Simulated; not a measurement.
# SrO6B2Sn, r2SCAN: a self-consistent calculation at fixed positions

Program: an electronic-structure code (development build), plane waves with its own PAW datasets. The cell is disordered. It was generated, and needn't be a real material.

## Input

Lengths are in Å, energies in eV and positions fractional. Keys for the starting density, mixing and convergence are left out.

```yaml
crystal:
  lattice:
    - [4.892917, 0.290362, 0.814281]
    - [-0.729764, 5.326068, 0.712231]
    - [0.138488, -0.440083, 4.532468]
  atoms:
    - { symbol: Sr, position: [0.832177, 0.308246, 0.677753] }
    - { symbol: O, position: [0.045795, 0.151551, 0.136055] }
    - { symbol: O, position: [0.427692, 0.994302, 0.996966] }
    - { symbol: O, position: [0.722368, 0.811301, 0.706969] }
    - { symbol: O, position: [0.997959, 0.885688, 0.388952] }
    - { symbol: O, position: [0.352409, 0.485893, 0.609499] }
    - { symbol: O, position: [0.357666, 0.350258, 0.072447] }
    - { symbol: B, position: [0.427909, 0.993954, 0.516595] }
    - { symbol: B, position: [0.119799, 0.757737, 0.745723] }
    - { symbol: Sn, position: [0.646168, 0.678061, 0.20242] }
kpoints:
  mp_grid: { grid: [4, 4, 4], shift: [0.5, 0.0, 0.0] }
magnetization:
  spin_polarized: false
scf:
  occupations: { method: fermi_dirac }
  lower_state_search: "off"
hamiltonian:
  pseudopotentials: { kind: paw }
  xc: r2scan
basis:
  ecutwfc: 500
```

## Result

- Free energy: -13296.9019 eV per cell, -1329.6902 eV per atom (its zero depends on the PAW datasets)
- Energy extrapolated to zero smearing: -13296.8125 eV per cell
- Valence electrons: 66
- k-points at the start of the run: 32
- Spin: not polarised

Electrons near each atom are the smooth valence density's integral over a sphere (radii in Å: Sr 1.40, O 0.95, B 1.15, Sn 1.40). The spheres may overlap, only waves up to 11 Å⁻¹ are summed, and the values aren't ionic charges.

| Atom | Electrons |
|---|---|
| Sr 1 | 8.07 |
| O 2 | 5.38 |
| O 3 | 5.41 |
| O 4 | 5.53 |
| O 5 | 5.48 |
| O 6 | 5.48 |
| O 7 | 5.37 |
| B 8 | 2.20 |
| B 9 | 2.22 |
| Sn 10 | 12.14 |

Long-wave Fourier components of the smooth valence density, as its integral over the cell times exp(-iG·r), in electrons:

| h k l | d, Å | Re | Im |
|---|---|---|---|
| 0 1 0 | 5.410 | 0.74 | 4.98 |
| 1 0 0 | 4.872 | -5.43 | 5.41 |
| 0 0 1 | 4.471 | 2.13 | -2.99 |
| 1 -1 0 | 3.735 | 16.4 | 4.84 |
| 1 0 1 | 3.657 | -7.66 | -3.08 |
| 0 1 1 | 3.521 | 7.09 | -6.53 |
| 1 1 0 | 3.516 | -3.32 | -5.85 |
| 0 1 -1 | 3.377 | -1.41 | -2.42 |
| 1 -1 1 | 3.045 | -0.58 | -14.5 |
| 1 0 -1 | 3.021 | -5.20 | -3.71 |
| 1 1 1 | 3.015 | -15.4 | -4.80 |
| 1 -1 -1 | 2.716 | 3.55 | 11.5 |
| 0 2 0 | 2.705 | -4.28 | 5.02 |
| 1 1 -1 | 2.566 | -1.40 | -6.72 |

This state isn't known to be the ground state.
